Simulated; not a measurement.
# ScRh3, PBE: a self-consistent calculation at fixed positions

Program: an electronic-structure code (development build), plane waves with its own PAW datasets. The cell is strained, with displaced atoms. It was generated, and needn't be a real material.

## Input

Lengths are in Å, energies in eV and positions fractional. Keys for the starting density, mixing and convergence are left out.

```yaml
crystal:
  lattice:
    - [4.040265, 0.002832, -0.003347]
    - [0.002832, 4.049435, 0.009101]
    - [-0.003347, 0.009101, 4.060799]
  atoms:
    - { symbol: Sc, position: [0.936363, 0.039111, 0.992097] }
    - { symbol: Rh, position: [0.985146, 0.481243, 0.460127] }
    - { symbol: Rh, position: [0.503143, 0.965902, 0.458321] }
    - { symbol: Rh, position: [0.512239, 0.461887, 0.012319] }
kpoints:
  mp_grid: { grid: [5, 5, 5], shift: [0.0, 0.0, 0.0] }
magnetization:
  spin_polarized: false
scf:
  occupations: { method: fermi_dirac }
  lower_state_search: "off"
hamiltonian:
  pseudopotentials: { kind: paw }
  xc: pbe
basis:
  ecutwfc: 420
```

## Result

- Free energy: -21346.0840 eV per cell, -5336.5210 eV per atom (its zero depends on the PAW datasets)
- Energy extrapolated to zero smearing: -21346.0191 eV per cell
- Valence electrons: 62
- k-points at the start of the run: 63
- Spin: not polarised

Electrons near each atom are the smooth valence density's integral over a sphere (radii in Å: Sc 1.40, Rh 1.40). The spheres may overlap, only waves up to 11 Å⁻¹ are summed, and the values aren't ionic charges.

| Atom | Electrons |
|---|---|
| Sc 1 | 9.86 |
| Rh 2 | 16.19 |
| Rh 3 | 16.19 |
| Rh 4 | 16.26 |

Long-wave Fourier components of the smooth valence density, as the integral over the cell of the density times exp(-iG·r), in electrons:

| h k l | d, Å | Re | Im |
|---|---|---|---|
| 0 0 1 | 4.061 | -4.40 | -7.27 |
| 0 1 0 | 4.049 | -5.26 | -3.82 |
| 1 0 0 | 4.040 | -5.83 | 5.58 |
| 0 1 1 | 2.874 | -3.75 | -3.91 |
| 1 0 -1 | 2.866 | -4.87 | 0.87 |
| 1 1 0 | 2.862 | -3.98 | -1.54 |
| 1 0 1 | 2.862 | -4.38 | 3.24 |
| 0 1 -1 | 2.861 | -4.02 | -5.85 |
| 1 -1 0 | 2.858 | -5.67 | 3.12 |
| 1 -1 -1 | 2.342 | 27.3 | -5.39 |
| 1 1 1 | 2.342 | 27.9 | 9.04 |
| 1 1 -1 | 2.337 | 29.4 | 1.59 |
| 1 -1 1 | 2.333 | 27.6 | 2.05 |
| 0 0 2 | 2.030 | 22.7 | 6.00 |

This state isn't known to be the ground state.
